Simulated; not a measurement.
# Ag2Ga2Se4, PBEsol: a self-consistent calculation at fixed positions

Program: an electronic-structure code (development build), plane waves with its own PAW datasets. The cell matches entry 1509352 of the Crystallography Open Database, at 1.024 times its volume per atom.

## Input

Lengths are in Å, energies in eV and positions fractional. Keys for the starting density, mixing and convergence are left out.

```yaml
crystal:
  lattice:
    - [0.0, 6.04036, 0.0]
    - [6.04036, 0.0, 0.0]
    - [3.02018, 3.02018, -5.485326]
  atoms:
    - { symbol: Ag, position: [0.0, 0.0, 0.0] }
    - { symbol: Ag, position: [0.75, 0.25, 0.5] }
    - { symbol: Ga, position: [0.5, 0.5, 0.0] }
    - { symbol: Ga, position: [0.25, 0.75, 0.5] }
    - { symbol: Se, position: [0.375, 0.4133, 0.75] }
    - { symbol: Se, position: [0.5867, 0.125, 0.25] }
    - { symbol: Se, position: [0.875, 0.8367, 0.75] }
    - { symbol: Se, position: [0.1633, 0.625, 0.25] }
kpoints:
  mp_grid: { grid: [4, 4, 4], shift: [0.0, 0.0, 0.0] }
magnetization:
  spin_polarized: false
scf:
  occupations: { method: gaussian, width: 0.0213 }
  lower_state_search: "off"
hamiltonian:
  pseudopotentials: { kind: paw }
  xc: pbesol
basis:
  ecutwfc: 420
```

## Result

- Free energy: -44230.8860 eV per cell, -5528.8608 eV per atom (its zero depends on the PAW datasets)
- Energy extrapolated to zero smearing: -44230.8860 eV per cell
- Valence electrons: 128
- k-points at the start of the run: 13
- Spin: not polarised

Electrons near each atom are the smooth valence density's integral over a sphere (radii in Å: Ag 1.40, Ga 1.40, Se 1.40). The spheres may overlap, only waves up to 11 Å⁻¹ are summed, and the values aren't ionic charges.

| Atom | Electrons |
|---|---|
| Ag 1 | 18.03 |
| Ag 2 | 18.03 |
| Ga 3 | 12.17 |
| Ga 4 | 12.17 |
| Se 5 | 15.09 |
| Se 6 | 15.09 |
| Se 7 | 15.09 |
| Se 8 | 15.09 |

Long-wave Fourier components of the smooth valence density, as its integral over the cell times exp(-iG·r), in electrons:

| h k l | d, Å | Re | Im |
|---|---|---|---|
| 0 1 0 | 5.291 | 0.56 | -0.56 |
| 0 1 1 | 5.291 | 0.56 | 0.56 |
| 1 0 0 | 5.291 | 0.56 | 0.56 |
| 1 0 1 | 5.291 | 0.56 | -0.56 |
| 1 1 0 | 3.370 | 46.3 | 45.3 |
| 1 -1 1 | 3.370 | 46.3 | 45.3 |
| 1 -1 -1 | 3.370 | 46.3 | -45.3 |
| 1 1 2 | 3.370 | 46.3 | -45.3 |
| 0 1 -1 | 3.128 | 7.63 | 7.63 |
| 1 0 -1 | 3.128 | 7.63 | -7.63 |
| 0 1 2 | 3.128 | 7.63 | -7.63 |
| 1 0 2 | 3.128 | 7.63 | 7.63 |
| 0 2 1 | 3.020 | 2.33 | 0.00 |
| 2 0 1 | 3.020 | 2.33 | 0.00 |

This state isn't known to be the ground state.
